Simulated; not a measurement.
# Sc4Au4, a composed functional: a self-consistent calculation at fixed positions

Program: an electronic-structure code (development build), plane waves with its own PAW datasets. The cell is disordered. It was generated, and needn't be a real material.

## Input

Lengths are in Å, energies in eV and positions fractional. Keys for the starting density, mixing and convergence are left out.

```yaml
crystal:
  lattice:
    - [6.031606, -0.344826, 0.346178]
    - [0.629156, 4.563752, 0.752366]
    - [0.592533, -0.614219, 5.764098]
  atoms:
    - { symbol: Sc, position: [0.871441, 0.568698, 0.997994] }
    - { symbol: Sc, position: [0.690553, 0.477962, 0.492609] }
    - { symbol: Sc, position: [0.384086, 0.513201, 0.131004] }
    - { symbol: Sc, position: [0.042929, 0.97665, 0.292173] }
    - { symbol: Au, position: [0.579134, 0.987923, 0.262548] }
    - { symbol: Au, position: [0.401666, 0.14094, 0.781351] }
    - { symbol: Au, position: [0.916213, 0.082975, 0.754275] }
    - { symbol: Au, position: [0.142163, 0.500316, 0.574133] }
kpoints:
  mp_grid: { grid: [3, 4, 3], shift: [0.5, 0.5, 0.0] }
magnetization:
  spin_polarized: false
scf:
  occupations: { method: fermi_dirac, width: 0.0979 }
  lower_state_search: "off"
hamiltonian:
  pseudopotentials: { kind: paw }
  xc: { exchange: r2scan, correlation: pbesol }
basis:
  ecutwfc: 500
```

## Result

- Free energy: -61287.8945 eV per cell, -7660.9868 eV per atom (its zero depends on the PAW datasets)
- Energy extrapolated to zero smearing: -61287.8010 eV per cell
- Valence electrons: 120
- k-points at the start of the run: 18
- Spin: not polarised

Electrons near each atom are the smooth valence density's integral over a sphere (radii in Å: Sc 1.40, Au 1.40). The spheres may overlap, only waves up to 11 Å⁻¹ are summed, and the values aren't ionic charges.

| Atom | Electrons |
|---|---|
| Sc 1 | 9.66 |
| Sc 2 | 9.61 |
| Sc 3 | 9.61 |
| Sc 4 | 9.54 |
| Au 5 | 18.03 |
| Au 6 | 17.90 |
| Au 7 | 18.08 |
| Au 8 | 18.14 |

Long-wave Fourier components of the smooth valence density, as its integral over the cell times exp(-iG·r), in electrons:

| h k l | d, Å | Re | Im |
|---|---|---|---|
| 1 0 0 | 5.952 | 1.63 | 0.39 |
| 0 0 1 | 5.739 | -8.58 | 7.75 |
| 0 1 0 | 4.642 | 7.06 | -14.1 |
| 1 0 1 | 4.504 | 0.68 | 19.3 |
| 1 0 -1 | 3.838 | -13.8 | -11.1 |
| 1 1 0 | 3.807 | -10.9 | 14.8 |
| 0 1 1 | 3.714 | 26.7 | 1.19 |
| 1 -1 0 | 3.530 | -3.20 | 4.33 |
| 0 1 -1 | 3.513 | -12.4 | 2.37 |
| 1 1 1 | 3.413 | -2.63 | -4.24 |
| 1 -1 1 | 3.078 | 9.80 | -4.12 |
| 2 0 0 | 2.976 | 14.6 | 5.01 |
| 1 1 -1 | 2.976 | -0.94 | -0.16 |
| 1 -1 -1 | 2.941 | 1.04 | -9.37 |

This state isn't known to be the ground state.
